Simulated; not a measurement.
# Na2Sn2F4O4, a composed functional: a self-consistent calculation at fixed positions

Program: an electronic-structure code (development build), plane waves with its own PAW datasets. The cell is a known structure type with other elements put in, then strained and with its atoms displaced. It was generated, and needn't be a real material.

## Input

Lengths are in Å, energies in eV and positions fractional. Keys for the starting density, mixing and convergence are left out.

```yaml
crystal:
  lattice:
    - [6.813469, 0.037463, -0.128575]
    - [0.021018, 3.831698, 0.008867]
    - [-2.801926, 0.002069, 7.326121]
  atoms:
    - { symbol: Na, position: [0.633947, 0.730232, 0.203586] }
    - { symbol: Na, position: [0.362459, 0.241302, 0.797416] }
    - { symbol: Sn, position: [0.130448, 0.273484, 0.202867] }
    - { symbol: Sn, position: [0.858741, 0.759447, 0.785931] }
    - { symbol: F, position: [0.626104, 0.741657, 0.885619] }
    - { symbol: F, position: [0.389744, 0.245575, 0.116577] }
    - { symbol: F, position: [0.138343, 0.69967, 0.762291] }
    - { symbol: F, position: [0.862185, 0.23043, 0.250591] }
    - { symbol: O, position: [0.907275, 0.223894, 0.864142] }
    - { symbol: O, position: [0.099407, 0.743681, 0.133937] }
    - { symbol: O, position: [0.70629, 0.758726, 0.559827] }
    - { symbol: O, position: [0.285277, 0.245264, 0.444204] }
kpoints:
  mp_grid: { grid: [3, 5, 3], shift: [0.5, 0.5, 0.0] }
magnetization:
  spin_polarized: false
scf:
  occupations: { method: gaussian, width: 0.0224 }
  lower_state_search: "off"
hamiltonian:
  pseudopotentials: { kind: paw }
  xc: { exchange: r2scan, correlation: pbesol }
basis:
  ecutwfc: 500
```

## Result

- Free energy: -20598.8291 eV per cell, -1716.5691 eV per atom (its zero depends on the PAW datasets)
- Energy extrapolated to zero smearing: -20598.8242 eV per cell
- Valence electrons: 98
- k-points at the start of the run: 23
- Spin: not polarised

Electrons near each atom are the smooth valence density's integral over a sphere (radii in Å: Na 1.40, Sn 1.40, F 0.96, O 0.95). The spheres may overlap, only waves up to 11 Å⁻¹ are summed, and the values aren't ionic charges.

| Atom | Electrons |
|---|---|
| Na 1 | 8.20 |
| Na 2 | 8.20 |
| Sn 3 | 13.06 |
| Sn 4 | 13.47 |
| F 5 | 6.77 |
| F 6 | 6.75 |
| F 7 | 6.77 |
| F 8 | 6.76 |
| O 9 | 5.76 |
| O 10 | 5.77 |
| O 11 | 5.71 |
| O 12 | 5.58 |

Long-wave Fourier components of the smooth valence density, as its integral over the cell times exp(-iG·r), in electrons:

| h k l | d, Å | Re | Im |
|---|---|---|---|
| 0 0 1 | 7.272 | 18.6 | 0.29 |
| 1 0 0 | 6.318 | 10.2 | 0.62 |
| 1 0 -1 | 6.014 | 12.4 | -0.66 |
| 1 0 1 | 4.073 | -5.65 | -0.45 |
| 1 0 -2 | 3.833 | -6.91 | -1.36 |
| 0 1 0 | 3.832 | -1.58 | -0.11 |
| 0 0 2 | 3.636 | -32.0 | -0.32 |
| 2 0 -1 | 3.400 | 25.5 | 1.10 |
| 0 1 1 | 3.397 | -19.5 | 0.82 |
| 0 1 -1 | 3.383 | 18.2 | -0.89 |
| 1 1 0 | 3.294 | -26.6 | 2.11 |
| 1 -1 0 | 3.259 | 25.6 | 3.20 |
| 1 1 -1 | 3.242 | 15.8 | 2.27 |
| 1 -1 -1 | 3.221 | -13.2 | -0.92 |

This state isn't known to be the ground state.
